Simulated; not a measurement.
# B4S2N4, PBE: a self-consistent calculation at fixed positions

Program: an electronic-structure code (development build), plane waves with its own PAW datasets. The cell is a known structure type with other elements put in, at an estimated volume. It was generated, and needn't be a real material.

## Input

Lengths are in Å, energies in eV and positions fractional. Keys for the starting density, mixing and convergence are left out.

```yaml
crystal:
  lattice:
    - [4.25795, 2.637154, 0.0]
    - [4.25795, -2.637154, 0.0]
    - [0.0, 0.0, -4.655948]
  atoms:
    - { symbol: B, position: [0.3338, 0.0278, 0.731] }
    - { symbol: B, position: [0.6662, 0.9722, 0.231] }
    - { symbol: B, position: [0.9722, 0.6662, 0.731] }
    - { symbol: B, position: [0.0278, 0.3338, 0.231] }
    - { symbol: S, position: [0.2125, 0.7875, 0.77] }
    - { symbol: S, position: [0.7875, 0.2125, 0.27] }
    - { symbol: "N", position: [0.3441, 0.0913, 0.376] }
    - { symbol: "N", position: [0.6559, 0.9087, 0.876] }
    - { symbol: "N", position: [0.9087, 0.6559, 0.376] }
    - { symbol: "N", position: [0.0913, 0.3441, 0.876] }
kpoints:
  mp_grid: { grid: [4, 4, 4], shift: [0.0, 0.0, 0.0] }
magnetization:
  spin_polarized: false
scf:
  occupations: { method: fermi_dirac }
  lower_state_search: "off"
hamiltonian:
  pseudopotentials: { kind: paw }
  xc: pbe
basis:
  ecutwfc: 420
```

## Result

- Free energy: -3958.4573 eV per cell, -395.8457 eV per atom (its zero depends on the PAW datasets)
- Energy extrapolated to zero smearing: -3958.3781 eV per cell
- Valence electrons: 44
- k-points at the start of the run: 21
- Spin: not polarised

Electrons near each atom are the smooth valence density's integral over a sphere (radii in Å: B 1.15, S 1.32, N 1.02). The spheres may overlap, only waves up to 11 Å⁻¹ are summed, and the values aren't ionic charges.

| Atom | Electrons |
|---|---|
| B 1 | 4.01 |
| B 2 | 4.01 |
| B 3 | 4.01 |
| B 4 | 4.01 |
| S 5 | 6.13 |
| S 6 | 6.13 |
| N 7 | 4.95 |
| N 8 | 4.95 |
| N 9 | 4.95 |
| N 10 | 4.95 |

Long-wave Fourier components of the smooth valence density, as its integral over the cell times exp(-iG·r), in electrons:

| h k l | d, Å | Re | Im |
|---|---|---|---|
| 0 1 0 | 4.484 | 6.18 | 0.00 |
| 1 0 0 | 4.484 | 6.18 | 0.00 |
| 1 1 0 | 4.258 | -12.1 | 0.00 |
| 0 1 1 | 3.230 | -6.18 | -0.99 |
| 0 1 -1 | 3.230 | 6.18 | -0.99 |
| 1 0 1 | 3.230 | 6.18 | 0.99 |
| 1 0 -1 | 3.230 | -6.18 | 0.99 |
| 1 -1 0 | 2.637 | -5.31 | 0.00 |
| 1 2 0 | 2.500 | -5.75 | 0.00 |
| 2 1 0 | 2.500 | -5.75 | 0.00 |
| 0 0 2 | 2.328 | -6.05 | 10.3 |
| 1 -1 1 | 2.295 | -2.76 | 7.38 |
| 1 -1 -1 | 2.295 | 2.76 | 7.38 |
| 0 2 0 | 2.242 | -1.63 | 0.00 |

This state isn't known to be the ground state.
